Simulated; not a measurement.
# Pb2Cl2F2, a composed functional: a self-consistent calculation at fixed positions

Program: an electronic-structure code (development build), plane waves with its own PAW datasets. The cell is strained, with displaced atoms. It was generated, and needn't be a real material.

## Input

Lengths are in Å, energies in eV and positions fractional. Keys for the starting density, mixing and convergence are left out.

```yaml
crystal:
  lattice:
    - [4.119446, 0.027699, 0.027226]
    - [0.027699, 4.099225, -0.037957]
    - [0.047995, -0.066913, 7.235308]
  atoms:
    - { symbol: Pb, position: [0.998114, 0.507655, 0.204658] }
    - { symbol: Pb, position: [0.503606, 0.013484, 0.800569] }
    - { symbol: Cl, position: [0.99357, 0.501373, 0.653536] }
    - { symbol: Cl, position: [0.508783, 0.011087, 0.352942] }
    - { symbol: F, position: [0.504179, 0.500928, 0.0096] }
    - { symbol: F, position: [0.996597, 0.998185, 0.00142] }
kpoints:
  mp_grid: { grid: [5, 5, 3], shift: [0.0, 0.5, 0.5] }
magnetization:
  spin_polarized: false
scf:
  occupations: { method: fermi_dirac, width: 0.0128 }
  lower_state_search: "off"
hamiltonian:
  pseudopotentials: { kind: paw }
  xc:
    exchange: { pbe: { weight: 1.0, kappa: 1.251, mu: 0.2 } }
    correlation: pbe
basis:
  ecutwfc: 420
```

## Result

- Free energy: -27540.7139 eV per cell, -4590.1190 eV per atom (its zero depends on the PAW datasets)
- Energy extrapolated to zero smearing: -27540.7139 eV per cell
- Valence electrons: 56
- k-points at the start of the run: 38
- Spin: not polarised

Electrons near each atom are the smooth valence density's integral over a sphere (radii in Å: Pb 1.40, Cl 1.28, F 0.96). The spheres may overlap, only waves up to 11 Å⁻¹ are summed, and the values aren't ionic charges.

| Atom | Electrons |
|---|---|
| Pb 1 | 11.74 |
| Pb 2 | 11.73 |
| Cl 3 | 6.21 |
| Cl 4 | 6.21 |
| F 5 | 6.69 |
| F 6 | 6.69 |

Long-wave Fourier components of the smooth valence density, as its integral over the cell times exp(-iG·r), in electrons:

| h k l | d, Å | Re | Im |
|---|---|---|---|
| 0 0 1 | 7.234 | 13.3 | -0.45 |
| 1 0 0 | 4.119 | 0.01 | 1.10 |
| 0 1 0 | 4.098 | -0.03 | -0.54 |
| 0 0 2 | 3.617 | -5.33 | -0.23 |
| 1 0 1 | 3.600 | -0.15 | -9.08 |
| 0 1 -1 | 3.595 | -0.68 | -9.62 |
| 1 0 -1 | 3.559 | -0.09 | 9.26 |
| 0 1 1 | 3.538 | 0.95 | 9.84 |
| 1 1 0 | 2.925 | -10.4 | 1.35 |
| 1 -1 0 | 2.886 | -10.2 | -1.13 |
| 0 1 -2 | 2.737 | -0.20 | -13.6 |
| 1 0 2 | 2.736 | -0.53 | -12.9 |
| 1 1 -1 | 2.716 | 10.0 | 0.48 |
| 1 1 1 | 2.708 | 9.86 | -0.22 |

This state isn't known to be the ground state.
